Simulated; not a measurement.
# MgSnNi2, PBE: a self-consistent calculation at fixed positions

Program: an electronic-structure code (development build), plane waves with its own PAW datasets. The cell is disordered. It was generated, and needn't be a real material.

## Input

Lengths are in Å, energies in eV and positions fractional. Keys for the starting density, mixing and convergence are left out.

```yaml
crystal:
  lattice:
    - [3.776299, 0.269547, -0.224711]
    - [-0.400076, 3.895439, -0.387264]
    - [0.118177, 0.31382, 4.111044]
  atoms:
    - { symbol: Mg, position: [0.624591, 0.510842, 0.713107] }
    - { symbol: Sn, position: [0.700341, 0.115115, 0.207843] }
    - { symbol: Ni, position: [0.110392, 0.622285, 0.317393] }
    - { symbol: Ni, position: [0.163386, 0.940651, 0.825009] }
kpoints:
  mp_grid: { grid: [5, 5, 5], shift: [0.5, 0.0, 0.5] }
magnetization:
  spin_polarized: false
scf:
  occupations: { method: fermi_dirac }
  lower_state_search: "off"
hamiltonian:
  pseudopotentials: { kind: paw }
  xc: pbe
basis:
  ecutwfc: 420
```

## Result

- Free energy: -19626.8972 eV per cell, -4906.7243 eV per atom (its zero depends on the PAW datasets)
- Energy extrapolated to zero smearing: -19626.8546 eV per cell
- Valence electrons: 60
- k-points at the start of the run: 63
- Spin: not polarised

Electrons near each atom are the smooth valence density's integral over a sphere (radii in Å: Mg 1.40, Sn 1.40, Ni 1.38). The spheres may overlap, only waves up to 11 Å⁻¹ are summed, and the values aren't ionic charges.

| Atom | Electrons |
|---|---|
| Mg 1 | 9.36 |
| Sn 2 | 12.55 |
| Ni 3 | 17.73 |
| Ni 4 | 17.71 |

Long-wave Fourier components of the smooth valence density, as its integral over the cell times exp(-iG·r), in electrons:

| h k l | d, Å | Re | Im |
|---|---|---|---|
| 0 0 1 | 4.122 | 1.47 | -2.28 |
| 0 1 0 | 3.932 | 2.71 | 10.1 |
| 1 0 0 | 3.790 | 10.8 | -7.67 |
| 0 1 -1 | 2.884 | 14.2 | -10.4 |
| 1 0 -1 | 2.826 | -5.34 | 4.77 |
| 0 1 1 | 2.809 | 11.3 | 4.29 |
| 1 -1 0 | 2.765 | -12.2 | -14.5 |
| 1 0 1 | 2.755 | 4.06 | -6.52 |
| 1 1 0 | 2.695 | 16.2 | 6.67 |
| 1 -1 -1 | 2.296 | -13.2 | -25.1 |
| 1 -1 1 | 2.296 | 19.5 | 18.9 |
| 1 1 -1 | 2.294 | -22.4 | -16.3 |
| 1 1 1 | 2.219 | 30.4 | 5.48 |
| 0 0 2 | 2.061 | -23.3 | 11.4 |

This state isn't known to be the ground state.
